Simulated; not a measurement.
# CrKP2S7, PBE: a self-consistent calculation at fixed positions

Program: an electronic-structure code (development build), plane waves with its own PAW datasets. The cell is a slab in vacuum. It was generated, and needn't be a real material.

## Input

Lengths are in Å, energies in eV and positions fractional. Keys for the starting density, mixing and convergence are left out.

```yaml
crystal:
  lattice:
    - [6.348165, 0.0, 0.0]
    - [-0.59755, 6.428798, 0.0]
    - [0.0, 0.0, 16.527613]
  atoms:
    - { symbol: Cr, position: [0.016135, 0.515678, 0.031787] }
    - { symbol: K, position: [0.582226, 0.177346, 0.260662] }
    - { symbol: P, position: [0.994589, 0.72906, 0.245721] }
    - { symbol: P, position: [0.120775, 0.075153, 0.093095] }
    - { symbol: S, position: [0.822895, 0.562475, 0.155138] }
    - { symbol: S, position: [0.258233, 0.828924, 0.048538] }
    - { symbol: S, position: [0.813165, 0.152444, 0.038393] }
    - { symbol: S, position: [0.254676, 0.60188, 0.281583] }
    - { symbol: S, position: [0.825716, 0.761197, 0.355023] }
    - { symbol: S, position: [0.324966, 0.35162, 0.092286] }
    - { symbol: S, position: [0.068344, 0.048513, 0.214364] }
kpoints:
  mp_grid: { grid: [3, 3, 1], shift: [0.0, 0.0, 0.0] }
magnetization:
  spin_polarized: false
scf:
  occupations: { method: fermi_dirac }
  lower_state_search: "off"
hamiltonian:
  pseudopotentials: { kind: paw }
  xc: pbe
basis:
  ecutwfc: 420
```

## Result

- Free energy: -12742.4688 eV per cell, -1158.4063 eV per atom (its zero depends on the PAW datasets)
- Energy extrapolated to zero smearing: -12742.2693 eV per cell
- Valence electrons: 75
- k-points at the start of the run: 5
- Spin: not polarised

Electrons near each atom are the smooth valence density's integral over a sphere (radii in Å: Cr 1.40, K 1.40, P 1.39, S 1.32). The spheres may overlap, only waves up to 11 Å⁻¹ are summed, and the values aren't ionic charges.

| Atom | Electrons |
|---|---|
| Cr 1 | 12.98 |
| K 2 | 7.78 |
| P 3 | 5.38 |
| P 4 | 5.33 |
| S 5 | 5.37 |
| S 6 | 5.43 |
| S 7 | 5.19 |
| S 8 | 5.37 |
| S 9 | 5.23 |
| S 10 | 5.30 |
| S 11 | 5.57 |

Long-wave Fourier components of the smooth valence density, as its integral over the cell times exp(-iG·r), in electrons:

| h k l | d, Å | Re | Im |
|---|---|---|---|
| 0 0 1 | 16.528 | 32.9 | -46.2 |
| 0 0 2 | 8.264 | -0.38 | -18.7 |
| 0 1 0 | 6.429 | -7.41 | 1.38 |
| 1 0 0 | 6.321 | 20.8 | -3.06 |
| 0 1 1 | 5.992 | -6.13 | -4.69 |
| 0 1 -1 | 5.992 | -9.32 | -6.82 |
| 1 0 1 | 5.904 | 14.8 | -15.3 |
| 1 0 -1 | 5.904 | 15.6 | 1.01 |
| 0 0 3 | 5.509 | 15.5 | -6.63 |
| 0 1 2 | 5.074 | -15.3 | 2.14 |
| 0 1 -2 | 5.074 | -0.94 | -4.65 |
| 1 0 2 | 5.021 | 3.69 | -11.9 |
| 1 0 -2 | 5.021 | 16.7 | 4.41 |
| 1 -1 0 | 4.731 | -11.0 | -7.97 |

This state isn't known to be the ground state.
